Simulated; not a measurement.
# Cs2Re2O8, r2SCAN: a self-consistent calculation at fixed positions

Program: an electronic-structure code (development build), plane waves with its own PAW datasets. The cell is a known structure type with other elements put in, then strained and with its atoms displaced. It was generated, and needn't be a real material.

## Input

Lengths are in Å, energies in eV and positions fractional. Keys for the starting density, mixing and convergence are left out.

```yaml
crystal:
  lattice:
    - [0.043859, 6.00576, -0.025875]
    - [6.021606, 0.043859, -0.012565]
    - [3.046788, 3.053755, -6.619828]
  atoms:
    - { symbol: Cs, position: [0.09908, 0.36357, 0.25675] }
    - { symbol: Cs, position: [0.849725, 0.615289, 0.765929] }
    - { symbol: Re, position: [0.385104, 0.145118, 0.732328] }
    - { symbol: Re, position: [0.635418, 0.878725, 0.253964] }
    - { symbol: O, position: [0.428435, 0.268797, 0.900416] }
    - { symbol: O, position: [0.757065, 0.668482, 0.398822] }
    - { symbol: O, position: [0.140532, 0.804573, 0.935392] }
    - { symbol: O, position: [0.314277, 0.905609, 0.41273] }
    - { symbol: O, position: [0.579916, 0.725457, 0.106162] }
    - { symbol: O, position: [0.243236, 0.33527, 0.58887] }
    - { symbol: O, position: [0.834788, 0.174506, 0.087365] }
    - { symbol: O, position: [0.666024, 0.06274, 0.630115] }
kpoints:
  mp_grid: { grid: [4, 4, 3], shift: [0.0, 0.5, 0.5] }
magnetization:
  spin_polarized: false
scf:
  occupations: { method: gaussian, width: 0.0641 }
  lower_state_search: "off"
hamiltonian:
  pseudopotentials: { kind: paw }
  xc: r2scan
basis:
  ecutwfc: 500
```

## Result

- Free energy: -37681.5685 eV per cell, -3140.1307 eV per atom (its zero depends on the PAW datasets)
- Energy extrapolated to zero smearing: -37681.5685 eV per cell
- Valence electrons: 96
- k-points at the start of the run: 24
- Spin: not polarised

Electrons near each atom are the smooth valence density's integral over a sphere (radii in Å: Cs 1.40, Re 1.40, O 0.95). The spheres may overlap, only waves up to 11 Å⁻¹ are summed, and the values aren't ionic charges.

| Atom | Electrons |
|---|---|
| Cs 1 | 6.72 |
| Cs 2 | 6.72 |
| Re 3 | 14.63 |
| Re 4 | 14.68 |
| O 5 | 5.60 |
| O 6 | 5.77 |
| O 7 | 5.44 |
| O 8 | 5.59 |
| O 9 | 5.59 |
| O 10 | 5.72 |
| O 11 | 5.66 |
| O 12 | 5.76 |

Long-wave Fourier components of the smooth valence density, as its integral over the cell times exp(-iG·r), in electrons:

| h k l | d, Å | Re | Im |
|---|---|---|---|
| 0 0 1 | 6.600 | -0.15 | -0.19 |
| 0 1 1 | 5.487 | 17.8 | -0.06 |
| 1 0 1 | 5.484 | 17.8 | -0.40 |
| 0 1 0 | 5.470 | 14.2 | -0.33 |
| 1 0 0 | 5.448 | -15.9 | 2.80 |
| 1 1 1 | 4.283 | -2.50 | 0.74 |
| 1 -1 0 | 4.221 | 1.85 | 0.07 |
| 1 1 2 | 3.608 | 31.5 | -0.79 |
| 1 1 0 | 3.578 | -28.3 | 2.23 |
| 1 0 2 | 3.564 | 15.5 | -2.94 |
| 1 -1 1 | 3.561 | 27.8 | -0.35 |
| 0 1 2 | 3.560 | -17.2 | -0.48 |
| 1 -1 -1 | 3.551 | -29.2 | -0.34 |
| 0 1 -1 | 3.546 | -18.2 | 1.07 |

This state isn't known to be the ground state.
